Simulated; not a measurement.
# F6KRb2Bi, a composed functional: a self-consistent calculation at fixed positions

Program: an electronic-structure code (development build), plane waves with its own PAW datasets. The cell is a slab in vacuum. It was generated, and needn't be a real material.

## Input

Lengths are in Å, energies in eV and positions fractional. Keys for the starting density, mixing and convergence are left out.

```yaml
crystal:
  lattice:
    - [6.604809, 0.0, 0.0]
    - [3.281527, -5.817309, 0.0]
    - [0.0, 0.0, 14.583993]
  atoms:
    - { symbol: F, position: [0.968825, 0.431358, 0.222183] }
    - { symbol: F, position: [0.294191, 0.246869, 0.061174] }
    - { symbol: F, position: [0.279205, 0.831358, 0.054012] }
    - { symbol: F, position: [0.968219, 0.959469, 0.219446] }
    - { symbol: F, position: [0.390474, 0.99899, 0.226386] }
    - { symbol: F, position: [0.832192, 0.299745, 0.066089] }
    - { symbol: K, position: [0.801798, 0.783194, 0.336734] }
    - { symbol: Rb, position: [0.460846, 0.471409, 0.238178] }
    - { symbol: Rb, position: [0.760401, 0.778514, 0.046249] }
    - { symbol: Bi, position: [0.147528, 0.116936, 0.142998] }
kpoints:
  mp_grid: { grid: [3, 3, 1], shift: [0.0, 0.5, 0.0] }
magnetization:
  spin_polarized: false
scf:
  occupations: { method: methfessel_paxton, width: 0.0239 }
  lower_state_search: "off"
hamiltonian:
  pseudopotentials: { kind: paw }
  xc: { exchange: r2scan, correlation: pbe }
basis:
  ecutwfc: 500
```

## Result

- Free energy: -25371.3828 eV per cell, -2537.1383 eV per atom (its zero depends on the PAW datasets)
- Energy extrapolated to zero smearing: -25371.3828 eV per cell
- Valence electrons: 84
- k-points at the start of the run: 5
- Spin: not polarised

Electrons near each atom are the smooth valence density's integral over a sphere (radii in Å: F 0.96, K 1.40, Rb 1.40, Bi 1.40). The spheres may overlap, only waves up to 11 Å⁻¹ are summed, and the values aren't ionic charges.

| Atom | Electrons |
|---|---|
| F 1 | 6.76 |
| F 2 | 6.79 |
| F 3 | 6.75 |
| F 4 | 6.74 |
| F 5 | 6.88 |
| F 6 | 6.75 |
| K 7 | 7.82 |
| Rb 8 | 7.44 |
| Rb 9 | 7.44 |
| Bi 10 | 13.35 |

Long-wave Fourier components of the smooth valence density, as its integral over the cell times exp(-iG·r), in electrons:

| h k l | d, Å | Re | Im |
|---|---|---|---|
| 0 0 1 | 14.584 | 36.8 | -58.1 |
| 0 0 2 | 7.292 | -12.2 | -32.3 |
| 0 1 0 | 5.817 | 13.4 | -3.84 |
| 1 0 0 | 5.753 | 11.7 | -6.38 |
| 1 1 0 | 5.735 | -8.90 | -16.7 |
| 0 1 1 | 5.403 | 4.04 | -18.1 |
| 0 1 -1 | 5.403 | 11.3 | 0.18 |
| 1 0 1 | 5.351 | -0.12 | -19.2 |
| 1 0 -1 | 5.351 | 9.85 | -0.66 |
| 1 1 1 | 5.337 | -11.4 | -9.79 |
| 1 1 -1 | 5.337 | 10.1 | -20.2 |
| 0 0 3 | 4.861 | -1.76 | -4.42 |
| 0 1 2 | 4.548 | -16.3 | -7.81 |
| 0 1 -2 | 4.548 | 14.4 | 10.2 |

This state isn't known to be the ground state.
